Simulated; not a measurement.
# Ti2Cl10Ho2C, PBE: a self-consistent calculation at fixed positions

Program: an electronic-structure code (development build), plane waves with its own PAW datasets. The cell is a crystal's, with a point defect. It was generated, and needn't be a real material.

## Input

Lengths are in Å, energies in eV and positions fractional. Keys for the starting density, mixing and convergence are left out.

```yaml
crystal:
  lattice:
    - [3.59484, 4.096581, 4.31404]
    - [3.591638, -4.090001, 4.310461]
    - [4.051104, -0.002185, -8.626701]
  atoms:
    - { symbol: Ti, position: [0.012683, 0.986434, 0.982011] }
    - { symbol: Ti, position: [0.027053, 0.981549, 0.512454] }
    - { symbol: Cl, position: [0.929341, 0.075179, 0.760487] }
    - { symbol: Cl, position: [0.086422, 0.928109, 0.281149] }
    - { symbol: Cl, position: [0.721853, 0.285943, 0.451521] }
    - { symbol: Cl, position: [0.681355, 0.308438, 0.016025] }
    - { symbol: Cl, position: [0.30055, 0.697803, 0.534485] }
    - { symbol: Cl, position: [0.315571, 0.731081, 0.979507] }
    - { symbol: Cl, position: [0.75547, 0.806299, 0.392563] }
    - { symbol: Cl, position: [0.230857, 0.271535, 0.125596] }
    - { symbol: Cl, position: [0.252888, 0.185798, 0.614694] }
    - { symbol: Cl, position: [0.770667, 0.755695, 0.853192] }
    - { symbol: Ho, position: [0.536431, 0.457402, 0.792339] }
    - { symbol: Ho, position: [0.496319, 0.54369, 0.258425] }
    - { symbol: C, position: [0.588296, 0.991333, 0.059415] }
kpoints:
  mp_grid: { grid: [3, 3, 2], shift: [0.5, 0.5, 0.5] }
magnetization:
  spin_polarized: false
scf:
  occupations: { method: fermi_dirac }
  lower_state_search: "off"
hamiltonian:
  pseudopotentials: { kind: paw }
  xc: pbe
basis:
  ecutwfc: 420
```

## Result

- Free energy: -38695.2670 eV per cell, -2579.6845 eV per atom (its zero depends on the PAW datasets)
- Energy extrapolated to zero smearing: -38694.3428 eV per cell
- Valence electrons: 140
- k-points at the start of the run: 9
- Spin: not polarised

Electrons near each atom are the smooth valence density's integral over a sphere (radii in Å: Ti 1.40, Cl 1.28, Ho 1.40, C 1.06). The spheres may overlap, only waves up to 11 Å⁻¹ are summed, and the values aren't ionic charges.

| Atom | Electrons |
|---|---|
| Ti 1 | 10.91 |
| Ti 2 | 11.25 |
| Cl 3 | 6.33 |
| Cl 4 | 6.27 |
| Cl 5 | 6.23 |
| Cl 6 | 6.31 |
| Cl 7 | 6.28 |
| Cl 8 | 6.31 |
| Cl 9 | 6.30 |
| Cl 10 | 6.20 |
| Cl 11 | 6.32 |
| Cl 12 | 6.21 |
| Ho 13 | 18.96 |
| Ho 14 | 18.86 |
| C 15 | 2.96 |

Long-wave Fourier components of the smooth valence density, as its integral over the cell times exp(-iG·r), in electrons:

| h k l | d, Å | Re | Im |
|---|---|---|---|
| 0 0 1 | 8.635 | 5.51 | 0.52 |
| 1 0 0 | 6.381 | -14.5 | 2.66 |
| 0 1 0 | 6.374 | -2.96 | 2.57 |
| 1 0 -1 | 5.941 | -2.07 | -0.57 |
| 0 1 -1 | 5.935 | -13.2 | -5.15 |
| 1 1 -1 | 5.521 | 3.48 | 0.08 |
| 1 1 0 | 5.085 | 61.9 | -3.64 |
| 1 0 1 | 4.583 | -12.8 | 6.96 |
| 0 1 1 | 4.580 | 3.68 | -0.41 |
| 0 0 2 | 4.317 | -1.31 | 12.2 |
| 1 1 -2 | 4.313 | -3.03 | -13.1 |
| 1 0 -2 | 4.119 | 52.3 | 0.25 |
| 0 1 -2 | 4.118 | 50.0 | 8.78 |
| 1 -1 0 | 4.093 | 52.4 | -5.22 |

This state isn't known to be the ground state.
